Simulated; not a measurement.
# Au2S2FeO2, r2SCAN: a self-consistent calculation at fixed positions

Program: an electronic-structure code (development build), plane waves with its own PAW datasets. The cell is a crystal's, with a point defect. It was generated, and needn't be a real material.

## Input

Lengths are in Å, energies in eV and positions fractional. Keys for the starting density, mixing and convergence are left out.

```yaml
crystal:
  lattice:
    - [4.033752, 0.002908, 0.002546]
    - [0.002908, 4.037659, -0.004434]
    - [0.005759, -0.01003, 9.114949]
  atoms:
    - { symbol: Au, position: [0.751631, 0.257199, 0.506637] }
    - { symbol: Au, position: [0.255321, 0.733187, 0.497841] }
    - { symbol: S, position: [0.238915, 0.265836, 0.345067] }
    - { symbol: S, position: [0.769391, 0.746625, 0.657016] }
    - { symbol: Fe, position: [0.751492, 0.253836, 0.0021] }
    - { symbol: O, position: [0.234273, 0.238872, 0.927327] }
    - { symbol: O, position: [0.74894, 0.768154, 0.071381] }
kpoints:
  mp_grid: { grid: [5, 5, 2], shift: [0.5, 0.0, 0.5] }
magnetization:
  spin_polarized: false
scf:
  occupations: { method: fermi_dirac }
  lower_state_search: "off"
hamiltonian:
  pseudopotentials: { kind: paw }
  xc: r2scan
basis:
  ecutwfc: 500
```

## Result

- Free energy: -33751.5839 eV per cell, -4821.6548 eV per atom (its zero depends on the PAW datasets)
- Energy extrapolated to zero smearing: -33751.4015 eV per cell
- Valence electrons: 78
- k-points at the start of the run: 25
- Spin: not polarised

Electrons near each atom are the smooth valence density's integral over a sphere (radii in Å: Au 1.40, S 1.32, Fe 1.40, O 0.95). The spheres may overlap, only waves up to 11 Å⁻¹ are summed, and the values aren't ionic charges.

| Atom | Electrons |
|---|---|
| Au 1 | 18.01 |
| Au 2 | 18.02 |
| S 3 | 5.32 |
| S 4 | 5.32 |
| Fe 5 | 15.02 |
| O 6 | 5.36 |
| O 7 | 5.37 |

Long-wave Fourier components of the smooth valence density, as its integral over the cell times exp(-iG·r), in electrons:

| h k l | d, Å | Re | Im |
|---|---|---|---|
| 0 0 1 | 9.115 | -16.0 | 0.39 |
| 0 0 2 | 4.558 | 47.0 | -1.10 |
| 0 1 0 | 4.038 | -1.97 | -12.7 |
| 1 0 0 | 4.034 | 1.00 | 12.7 |
| 0 1 -1 | 3.695 | 3.51 | -12.3 |
| 1 0 1 | 3.690 | -1.33 | 12.8 |
| 0 1 1 | 3.689 | 2.15 | -12.1 |
| 1 0 -1 | 3.687 | 2.32 | 12.0 |
| 0 0 3 | 3.038 | -5.37 | 0.48 |
| 0 1 -2 | 3.026 | -11.5 | -11.0 |
| 1 0 2 | 3.022 | 13.2 | 11.5 |
| 0 1 2 | 3.019 | 8.66 | -11.6 |
| 1 0 -2 | 3.019 | -13.4 | 11.0 |
| 1 1 0 | 2.856 | 20.2 | -0.13 |

This state isn't known to be the ground state.
